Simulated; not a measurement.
# K4OBr2, PBE0: a self-consistent calculation at fixed positions

Program: an electronic-structure code (development build), plane waves with its own PAW datasets. The cell is strained, with displaced atoms. It was generated, and needn't be a real material.

## Input

Lengths are in Å, energies in eV and positions fractional. Keys for the starting density, mixing and convergence are left out.

```yaml
crystal:
  lattice:
    - [0.085999, 5.151134, 0.016029]
    - [5.130387, 0.085999, 0.023472]
    - [2.570494, 2.592821, -8.389811]
  atoms:
    - { symbol: K, position: [0.521978, 0.008195, 0.993151] }
    - { symbol: K, position: [0.018225, 0.522297, 0.992728] }
    - { symbol: K, position: [0.143778, 0.134906, 0.705962] }
    - { symbol: K, position: [0.830117, 0.853019, 0.301057] }
    - { symbol: O, position: [0.999309, 0.030786, 0.995517] }
    - { symbol: Br, position: [0.332054, 0.307167, 0.304188] }
    - { symbol: Br, position: [0.643246, 0.622314, 0.7186] }
kpoints:
  mp_grid: { grid: [3, 3, 1], shift: [0, 0, 0] }
magnetization:
  spin_polarized: false
scf:
  occupations: { method: fermi_dirac }
hamiltonian:
  pseudopotentials: { kind: paw }
  xc: pbe0
basis:
  ecutwfc: 420
```

## Result

The hybrid ran on the mesh above. Its free energy and density were then corrected to a 4×4×2 mesh, by adding the change that a PBE run showed between the two meshes.

- Free energy: -12300.5685 eV per cell, -1757.2241 eV per atom (its zero depends on the PAW datasets)
- Valence electrons: 56
- k-points at the start of the run: 5
- Spin: not polarised

Electrons near each atom are the smooth valence density's integral over a sphere (radii in Å: K 1.40, O 0.95, Br 1.40). The spheres may overlap, only waves up to 11 Å⁻¹ are summed, and the values aren't ionic charges.

| Atom | Electrons |
|---|---|
| K 1 | 7.90 |
| K 2 | 7.90 |
| K 3 | 7.87 |
| K 4 | 7.84 |
| O 5 | 5.63 |
| Br 6 | 6.09 |
| Br 7 | 6.10 |

Long-wave Fourier components of the smooth valence density, as its integral over the cell times exp(-iG·r), in electrons:

| h k l | d, Å | Re | Im |
|---|---|---|---|
| 0 0 1 | 8.409 | 14.2 | 1.24 |
| 1 0 0 | 4.932 | 7.75 | 0.32 |
| 0 1 0 | 4.917 | 9.04 | -1.49 |
| 1 0 1 | 4.915 | 7.88 | 0.85 |
| 0 1 1 | 4.893 | 6.70 | -1.30 |
| 0 0 2 | 4.205 | 0.12 | 3.07 |
| 1 0 -1 | 3.804 | 1.75 | -0.04 |
| 0 1 -1 | 3.801 | 1.81 | 0.99 |
| 1 0 2 | 3.781 | 1.75 | -0.44 |
| 0 1 2 | 3.767 | 1.23 | 0.41 |
| 1 1 1 | 3.696 | 13.2 | 4.21 |
| 1 -1 0 | 3.574 | 12.7 | 0.77 |
| 1 1 0 | 3.397 | -11.9 | 0.29 |
| 1 1 2 | 3.370 | -10.3 | 0.41 |

This state isn't known to be the ground state.
